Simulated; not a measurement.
# IrNb, a composed functional: a self-consistent calculation at fixed positions

Program: an electronic-structure code (development build), plane waves with its own PAW datasets. The cell is strained, with displaced atoms. It was generated, and needn't be a real material.

## Input

Lengths are in Å, energies in eV and positions fractional. Keys for the starting density, mixing and convergence are left out.

```yaml
crystal:
  lattice:
    - [2.915774, 0.013794, -0.007167]
    - [0.013794, 2.943064, -0.002982]
    - [-0.009722, -0.004045, 3.957085]
  atoms:
    - { symbol: Ir, position: [0.017168, 0.010662, 0.007984] }
    - { symbol: Nb, position: [0.508349, 0.485268, 0.48383] }
kpoints:
  mp_grid: { grid: [4, 4, 3], shift: [0, 0, 0] }
magnetization:
  spin_polarized: false
scf:
  occupations: { method: fermi_dirac }
hamiltonian:
  pseudopotentials: { kind: paw }
  xc: { exchange: pbe, correlation: pbe, exx: { coeff: 0.235 } }
basis:
  ecutwfc: 420
```

## Result

The hybrid ran on the mesh above. Its free energy and density were then corrected to a 6×6×5 mesh, by adding the change that a PBE run showed between the two meshes.

- Free energy: -16489.1757 eV per cell, -8244.5878 eV per atom (its zero depends on the PAW datasets)
- Valence electrons: 30
- k-points at the start of the run: 26
- Spin: not polarised

Electrons near each atom are the smooth valence density's integral over a sphere (radii in Å: Ir 1.40, Nb 1.40). The spheres may overlap, only waves up to 11 Å⁻¹ are summed, and the values aren't ionic charges.

| Atom | Electrons |
|---|---|
| Ir 1 | 16.03 |
| Nb 2 | 11.30 |

Long-wave Fourier components of the smooth valence density, as its integral over the cell times exp(-iG·r), in electrons:

| h k l | d, Å | Re | Im |
|---|---|---|---|
| 0 0 1 | 3.957 | 3.72 | -1.52 |
| 0 1 0 | 2.943 | 3.23 | -1.28 |
| 1 0 0 | 2.916 | 3.14 | -0.71 |
| 0 1 -1 | 2.364 | 12.3 | -0.17 |
| 0 1 1 | 2.359 | 12.1 | 0.07 |
| 1 0 -1 | 2.353 | 12.1 | -1.17 |
| 1 0 1 | 2.342 | 12.0 | -0.91 |
| 1 1 0 | 2.081 | 9.86 | -0.91 |
| 1 -1 0 | 2.062 | 9.75 | -0.79 |
| 0 0 2 | 1.978 | 9.00 | 0.17 |
| 1 1 -1 | 1.846 | 1.68 | -0.41 |
| 1 1 1 | 1.838 | 1.60 | -1.49 |
| 1 -1 -1 | 1.830 | 1.77 | 0.78 |
| 1 -1 1 | 1.827 | 1.66 | -0.29 |

This state isn't known to be the ground state.
